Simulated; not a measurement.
# Fe9Ho3, r2SCAN: a self-consistent calculation at fixed positions

Program: an electronic-structure code (development build), plane waves with its own PAW datasets. The cell is disordered. It was generated, and needn't be a real material.

## Input

Lengths are in Å, energies in eV and positions fractional. Keys for the starting density, mixing and convergence are left out.

```yaml
crystal:
  lattice:
    - [5.843978, 0.858621, -1.416231]
    - [-0.104843, 5.183582, 0.093786]
    - [0.02206, 1.081482, 6.213788]
  atoms:
    - { symbol: Fe, position: [0.027776, 0.058699, 0.317991] }
    - { symbol: Fe, position: [0.568402, 0.297404, 0.710567] }
    - { symbol: Fe, position: [0.33255, 0.321018, 0.955552] }
    - { symbol: Fe, position: [0.887192, 0.575729, 0.172381] }
    - { symbol: Fe, position: [0.402729, 0.113922, 0.328115] }
    - { symbol: Fe, position: [0.193139, 0.242243, 0.604463] }
    - { symbol: Fe, position: [0.221176, 0.728091, 0.703435] }
    - { symbol: Ho, position: [0.980218, 0.024149, 0.901653] }
    - { symbol: Ho, position: [0.318326, 0.625601, 0.330886] }
    - { symbol: Ho, position: [0.774884, 0.747613, 0.542274] }
    - { symbol: Fe, position: [0.640745, 0.976873, 0.10924] }
    - { symbol: Fe, position: [0.731158, 0.292949, 0.411184] }
kpoints:
  mp_grid: { grid: [3, 4, 3], shift: [0.5, 0.5, 0.5] }
magnetization:
  spin_polarized: false
scf:
  occupations: { method: fermi_dirac }
  lower_state_search: standard
hamiltonian:
  pseudopotentials: { kind: paw }
  xc: r2scan
basis:
  ecutwfc: 500
```

## Result

- Free energy: -74342.1155 eV per cell, -6195.1763 eV per atom (its zero depends on the PAW datasets)
- Energy extrapolated to zero smearing: -74341.3978 eV per cell
- Valence electrons: 207
- k-points at the start of the run: 18
- Spin: not polarised

Electrons near each atom are the smooth valence density's integral over a sphere (radii in Å: Fe 1.40, Ho 1.40). The spheres may overlap, only waves up to 11 Å⁻¹ are summed, and the values aren't ionic charges.

| Atom | Electrons |
|---|---|
| Fe 1 | 16.12 |
| Fe 2 | 15.95 |
| Fe 3 | 15.95 |
| Fe 4 | 15.67 |
| Fe 5 | 16.24 |
| Fe 6 | 16.03 |
| Fe 7 | 15.72 |
| Ho 8 | 19.27 |
| Ho 9 | 19.33 |
| Ho 10 | 19.23 |
| Fe 11 | 15.92 |
| Fe 12 | 16.15 |

Long-wave Fourier components of the smooth valence density, as the integral over the cell of the density times exp(-iG·r), in electrons:

| h k l | d, Å | Re | Im |
|---|---|---|---|
| 0 0 1 | 6.027 | -24.3 | -15.6 |
| 1 0 0 | 5.870 | 3.20 | -6.51 |
| 0 1 0 | 5.025 | 14.7 | -18.3 |
| 1 0 -1 | 4.792 | -6.34 | -3.02 |
| 0 1 1 | 4.357 | 18.8 | -7.49 |
| 1 1 0 | 4.165 | 5.66 | 25.7 |
| 1 0 1 | 3.792 | 16.9 | 2.19 |
| 1 -1 0 | 3.544 | 20.8 | -9.76 |
| 1 -1 -1 | 3.542 | -0.91 | -9.90 |
| 0 1 -1 | 3.501 | 5.42 | 0.65 |
| 1 1 1 | 3.456 | -16.6 | 28.1 |
| 1 1 -1 | 3.398 | 5.73 | -0.08 |
| 0 0 2 | 3.014 | -11.1 | 8.51 |
| 1 0 -2 | 2.973 | -14.5 | 17.0 |

This state isn't known to be the ground state. Spin polarisation was switched off, and a magnetic state may lie much lower.
